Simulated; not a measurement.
# Si6Gd10, r2SCAN: a self-consistent calculation at fixed positions

Program: an electronic-structure code (development build), plane waves with its own PAW datasets. The cell matches entry 1533596 of the Crystallography Open Database, at 1.005 times its volume per atom.

## Input

Lengths are in Å, energies in eV and positions fractional. Keys for the starting density, mixing and convergence are left out.

```yaml
crystal:
  lattice:
    - [8.52822513, 0.0, 0.0]
    - [-4.26411257, 7.38565554, 0.0]
    - [0.0, 0.0, 6.43185631]
  atoms:
    - { symbol: Si, position: [0.6044, 0.0, 0.25] }
    - { symbol: Si, position: [0.6044, 0.6044, 0.75] }
    - { symbol: Si, position: [0.0, 0.6044, 0.25] }
    - { symbol: Si, position: [0.3956, 0.0, 0.75] }
    - { symbol: Si, position: [0.3956, 0.3956, 0.25] }
    - { symbol: Si, position: [0.0, 0.3956, 0.75] }
    - { symbol: Gd, position: [0.3333, 0.6667, 0.0], spin: 7.0 }
    - { symbol: Gd, position: [0.6666, 0.3333, 0.5], spin: 7.0 }
    - { symbol: Gd, position: [0.6667, 0.3333, 0.0], spin: 7.0 }
    - { symbol: Gd, position: [0.3334, 0.6667, 0.5], spin: 7.0 }
    - { symbol: Gd, position: [0.2424, 0.0, 0.25], spin: 7.0 }
    - { symbol: Gd, position: [0.2424, 0.2424, 0.75], spin: 7.0 }
    - { symbol: Gd, position: [0.0, 0.2424, 0.25], spin: 7.0 }
    - { symbol: Gd, position: [0.7576, 0.0, 0.75], spin: 7.0 }
    - { symbol: Gd, position: [0.7576, 0.7576, 0.25], spin: 7.0 }
    - { symbol: Gd, position: [0.0, 0.7576, 0.75], spin: 7.0 }
kpoints:
  mp_grid: { grid: [3, 3, 3], shift: [0.0, 0.0, 0.5] }
magnetization:
  spin_polarized: true
scf:
  occupations: { method: gaussian, width: 0.0215 }
hamiltonian:
  pseudopotentials: { kind: paw }
  xc: r2scan
basis:
  ecutwfc: 500
```

## Result

- Free energy: -97307.9746 eV per cell, -6081.7484 eV per atom (its zero depends on the PAW datasets)
- Energy extrapolated to zero smearing: -97307.9743 eV per cell
- Valence electrons: 204
- k-points at the start of the run: 10
- Spin: collinear

Electrons near each atom are the smooth valence density's integral over a sphere (radii in Å: Si 1.40, Gd 1.40). The spheres may overlap, only waves up to 11 Å⁻¹ are summed, and the values aren't ionic charges. The spin moments are the program's own, from other spheres that don't overlap.

| Atom | Electrons | Spin moment, μB |
|---|---|---|
| Si 1 | 3.29 | -0.18 |
| Si 2 | 3.29 | -0.18 |
| Si 3 | 3.29 | -0.18 |
| Si 4 | 3.29 | -0.18 |
| Si 5 | 3.29 | -0.18 |
| Si 6 | 3.29 | -0.18 |
| Gd 7 | 15.75 | 7.24 |
| Gd 8 | 15.75 | 7.24 |
| Gd 9 | 15.75 | 7.24 |
| Gd 10 | 15.75 | 7.24 |
| Gd 11 | 15.68 | 7.26 |
| Gd 12 | 15.68 | 7.26 |
| Gd 13 | 15.68 | 7.26 |
| Gd 14 | 15.68 | 7.26 |
| Gd 15 | 15.68 | 7.26 |
| Gd 16 | 15.68 | 7.26 |

Long-wave Fourier components of the smooth valence density, as its integral over the cell times exp(-iG·r), in electrons:

| h k l | d, Å | Re | Im |
|---|---|---|---|
| 1 0 0 | 7.386 | -0.98 | 0.00 |
| 1 -1 0 | 7.386 | -0.98 | 0.00 |
| 0 1 0 | 7.386 | -0.96 | 0.00 |
| 2 -1 0 | 4.264 | 23.0 | 0.00 |
| 1 1 0 | 4.264 | 23.0 | 0.00 |
| 1 -2 0 | 4.264 | 23.0 | 0.00 |
| 2 0 0 | 3.693 | -43.2 | 0.00 |
| 2 -2 0 | 3.693 | -43.2 | 0.00 |
| 0 2 0 | 3.693 | -43.2 | 0.00 |
| 2 -1 1 | 3.554 | 37.5 | 0.00 |
| 2 -1 -1 | 3.554 | -37.5 | 0.00 |
| 1 1 1 | 3.554 | -37.5 | 0.00 |
| 1 1 -1 | 3.554 | 37.5 | 0.00 |
| 1 -2 1 | 3.554 | -37.5 | 0.00 |

This state isn't known to be the ground state.
